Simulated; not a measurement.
# Sb2Rh2Mn2, a composed functional: a self-consistent calculation at fixed positions

Program: an electronic-structure code (development build), plane waves with its own PAW datasets. The cell is a slab in vacuum. It was generated, and needn't be a real material.

## Input

Lengths are in Å, energies in eV and positions fractional. Keys for the starting density, mixing and convergence are left out.

```yaml
crystal:
  lattice:
    - [4.533179, 0.0, 0.0]
    - [2.258424, -3.663223, 0.0]
    - [0.0, 0.0, 22.5314584]
  atoms:
    - { symbol: Sb, position: [0.719387, 0.741315, 0.45861615], spin: 0.0 }
    - { symbol: Sb, position: [0.36858, 0.421301, 0.62274968], spin: 0.0 }
    - { symbol: Rh, position: [0.066365, 0.085482, 0.41956903], spin: 1.0 }
    - { symbol: Rh, position: [0.744565, 0.702143, 0.57602371], spin: 1.0 }
    - { symbol: Mn, position: [0.429884, 0.423098, 0.37725033], spin: 4.5 }
    - { symbol: Mn, position: [0.047929, 0.105865, 0.54046869], spin: 4.5 }
kpoints:
  mp_grid: { grid: [5, 5, 1], shift: [0.5, 0.5, 0.0] }
magnetization:
  spin_polarized: true
scf:
  occupations: { method: fermi_dirac }
hamiltonian:
  pseudopotentials: { kind: paw }
  xc: { exchange: rpw86, correlation: lda }
efield:
  axis: 3
  dipole_correction: true
basis:
  ecutwfc: 420
```

## Result

- Free energy: -34079.1078 eV per cell, -5679.8513 eV per atom (its zero depends on the PAW datasets)
- Energy extrapolated to zero smearing: -34079.0241 eV per cell
- Valence electrons: 94
- k-points at the start of the run: 13
- Spin: collinear
- Total spin moment of the cell: about 0.5 μB

Electrons near each atom are the smooth valence density's integral over a sphere (radii in Å: Sb 1.40, Rh 1.40, Mn 1.40). The spheres may overlap, only waves up to 11 Å⁻¹ are summed, and the values aren't ionic charges. The spin moments are the program's own, from other spheres that don't overlap.

| Atom | Electrons | Spin moment, μB |
|---|---|---|
| Sb 1 | 13.26 | -0.01 |
| Sb 2 | 13.08 | 0.06 |
| Rh 3 | 16.36 | -0.04 |
| Rh 4 | 16.40 | -0.12 |
| Mn 5 | 13.97 | 3.88 |
| Mn 6 | 14.27 | -3.33 |

Long-wave Fourier components of the smooth valence density, as its integral over the cell times exp(-iG·r), in electrons:

| h k l | d, Å | Re | Im |
|---|---|---|---|
| 0 0 1 | 22.532 | -79.7 | -0.51 |
| 0 0 2 | 11.266 | 44.1 | 0.75 |
| 0 0 3 | 7.511 | -4.14 | -0.33 |
| 0 0 4 | 5.633 | -23.8 | -1.00 |
| 0 0 5 | 4.506 | 32.6 | 2.94 |
| 1 0 0 | 3.859 | 2.77 | 1.73 |
| 1 1 0 | 3.851 | 1.46 | -7.37 |
| 1 0 1 | 3.803 | -8.89 | -4.39 |
| 1 0 -1 | 3.803 | -3.16 | -4.13 |
| 1 1 1 | 3.796 | -1.29 | 2.80 |
| 1 1 -1 | 3.796 | 2.66 | 18.5 |
| 0 0 6 | 3.755 | -25.9 | -4.54 |
| 0 1 0 | 3.663 | -3.67 | -1.58 |
| 1 0 2 | 3.651 | 18.2 | 10.0 |

This state isn't known to be the ground state.
